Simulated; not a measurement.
# NCH5, a composed functional: a self-consistent calculation at fixed positions

Program: an electronic-structure code (development build), plane waves with its own PAW datasets. The system is an isolated atom, molecule or cluster in a periodic box.

## Input

Lengths are in Å, energies in eV and positions fractional. Keys for the starting density, mixing and convergence are left out.

```yaml
crystal:
  lattice:
    - [10.845275, 0.0, 0.0]
    - [0.0, 11.412394, 0.0]
    - [0.0, 0.0, 11.952431]
  atoms:
    - { symbol: "N", position: [0.487846203, 0.528254227, 0.555136477], spin: 0.5 }
    - { symbol: C, position: [0.495600688, 0.475201174, 0.44529683], spin: 0.5 }
    - { symbol: H, position: [0.561221829, 0.585513968, 0.557897606] }
    - { symbol: H, position: [0.49778472, 0.465982703, 0.61431199] }
    - { symbol: H, position: [0.494179574, 0.536637323, 0.38568801] }
    - { symbol: H, position: [0.419537201, 0.414486032, 0.435826234] }
    - { symbol: H, position: [0.580462799, 0.424948153, 0.43981457] }
kpoints:
  mp_grid: { grid: [1, 1, 1], shift: [0, 0, 0] }
magnetization:
  spin_polarized: true
scf:
  occupations: { method: gaussian, width: 0.0863 }
hamiltonian:
  pseudopotentials: { kind: paw }
  xc:
    exchange: pbe
    correlation: pbe
    exx: [{ coeff: 0.334, omega: 0.838 }, { coeff: 0.03 }]
basis:
  ecutwfc: 420
total_charge: 1
```

## Result

- Free energy: -707.4124 eV per cell, -101.0589 eV per atom (its zero depends on the PAW datasets)
- Valence electrons: 13
- k-points at the start of the run: 1
- Spin: collinear
- Total spin moment of the cell: about 1.0 μB

Electrons near each atom are the smooth valence density's integral over a sphere (radii in Å: N 1.02, C 1.06, H 0.66). The spheres may overlap, only waves up to 11 Å⁻¹ are summed, and the values aren't ionic charges. The spin moments are the program's own, from other spheres that don't overlap.

| Atom | Electrons | Spin moment, μB |
|---|---|---|
| N 1 | 5.26 | 0.22 |
| C 2 | 4.83 | 0.01 |
| H 3 | 0.91 | 0.00 |
| H 4 | 0.95 | 0.00 |
| H 5 | 0.99 | 0.01 |
| H 6 | 0.87 | 0.01 |
| H 7 | 0.83 | 0.06 |

Long-wave Fourier components of the smooth valence density, as its integral over the cell times exp(-iG·r), in electrons:

| h k l | d, Å | Re | Im |
|---|---|---|---|
| 0 0 1 | 11.952 | -11.6 | -0.15 |
| 0 1 0 | 11.412 | -12.2 | -0.15 |
| 1 0 0 | 10.845 | -12.3 | -0.26 |
| 0 1 1 | 8.254 | 10.2 | 0.24 |
| 0 1 -1 | 8.254 | 11.5 | 0.04 |
| 1 0 1 | 8.032 | 10.9 | 0.31 |
| 1 0 -1 | 8.032 | 11.0 | 0.14 |
| 1 1 0 | 7.862 | 11.4 | 0.34 |
| 1 -1 0 | 7.862 | 11.7 | 0.18 |
| 1 1 1 | 6.568 | -9.55 | -0.35 |
| 1 1 -1 | 6.568 | -10.8 | -0.25 |
| 1 -1 1 | 6.568 | -11.0 | -0.19 |
| 1 -1 -1 | 6.568 | -9.77 | -0.11 |
| 0 0 2 | 5.976 | 7.98 | 0.18 |

This state isn't known to be the ground state.
